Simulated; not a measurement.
# Br2O6Li2, r2SCAN: a self-consistent calculation at fixed positions

Program: an electronic-structure code (development build), plane waves with its own PAW datasets. The cell is a known structure type with other elements put in, at an estimated volume. It was generated, and needn't be a real material. It carries a charge of +1 e.

## Input

Lengths are in Å, energies in eV and positions fractional. Keys for the starting density, mixing and convergence are left out.

```yaml
crystal:
  lattice:
    - [2.568214, 4.448275, 0.0]
    - [-2.568214, 4.448275, 0.0]
    - [0.0, 0.0, 4.848886]
  atoms:
    - { symbol: Br, position: [0.3333, 0.3334, 0.25] }
    - { symbol: Br, position: [0.6666, 0.6667, 0.75] }
    - { symbol: O, position: [0.33, 0.67, 0.0] }
    - { symbol: O, position: [0.33, 0.0, 0.5] }
    - { symbol: O, position: [0.0, 0.33, 0.0] }
    - { symbol: O, position: [0.67, 0.33, 0.5] }
    - { symbol: O, position: [0.67, 0.0, 0.0] }
    - { symbol: O, position: [0.0, 0.67, 0.5] }
    - { symbol: Li, position: [0.0, 0.0, 0.25] }
    - { symbol: Li, position: [0.0, 0.0, 0.75] }
kpoints:
  mp_grid: { grid: [4, 4, 4], shift: [0.0, 0.0, 0.0] }
magnetization:
  spin_polarized: false
scf:
  occupations: { method: fermi_dirac }
  lower_state_search: "off"
hamiltonian:
  pseudopotentials: { kind: paw }
  xc: r2scan
total_charge: 1
basis:
  ecutwfc: 500
```

## Result

- Free energy: -9396.5778 eV per cell, -939.6578 eV per atom (its zero depends on the PAW datasets)
- Energy extrapolated to zero smearing: -9396.4840 eV per cell
- Valence electrons: 55
- k-points at the start of the run: 24
- Spin: not polarised

Electrons near each atom are the smooth valence density's integral over a sphere (radii in Å: Br 1.40, O 0.95, Li 1.40). The spheres may overlap, only waves up to 11 Å⁻¹ are summed, and the values aren't ionic charges.

| Atom | Electrons |
|---|---|
| Br 1 | 5.91 |
| Br 2 | 5.91 |
| O 3 | 5.45 |
| O 4 | 5.45 |
| O 5 | 5.45 |
| O 6 | 5.45 |
| O 7 | 5.45 |
| O 8 | 5.45 |
| Li 9 | 3.38 |
| Li 10 | 3.38 |

Long-wave Fourier components of the smooth valence density, as the integral over the cell of the density times exp(-iG·r), in electrons:

| h k l | d, Å | Re | Im |
|---|---|---|---|
| 0 1 0 | 4.448 | 0.70 | 0.00 |
| 1 0 0 | 4.448 | 0.70 | 0.00 |
| 1 1 0 | 4.448 | 0.70 | 0.00 |
| 0 1 1 | 3.278 | -4.73 | 0.00 |
| 0 1 -1 | 3.278 | 4.73 | 0.00 |
| 1 0 1 | 3.278 | -4.73 | 0.00 |
| 1 0 -1 | 3.278 | 4.73 | 0.00 |
| 1 1 1 | 3.278 | 4.73 | 0.00 |
| 1 1 -1 | 3.278 | -4.73 | 0.00 |
| 1 -1 0 | 2.568 | -4.70 | 0.00 |
| 1 2 0 | 2.568 | -4.70 | 0.00 |
| 2 1 0 | 2.568 | -4.70 | 0.00 |
| 0 0 2 | 2.424 | 15.7 | 0.00 |
| 1 -1 1 | 2.269 | 0.00 | 17.9 |

This state isn't known to be the ground state.
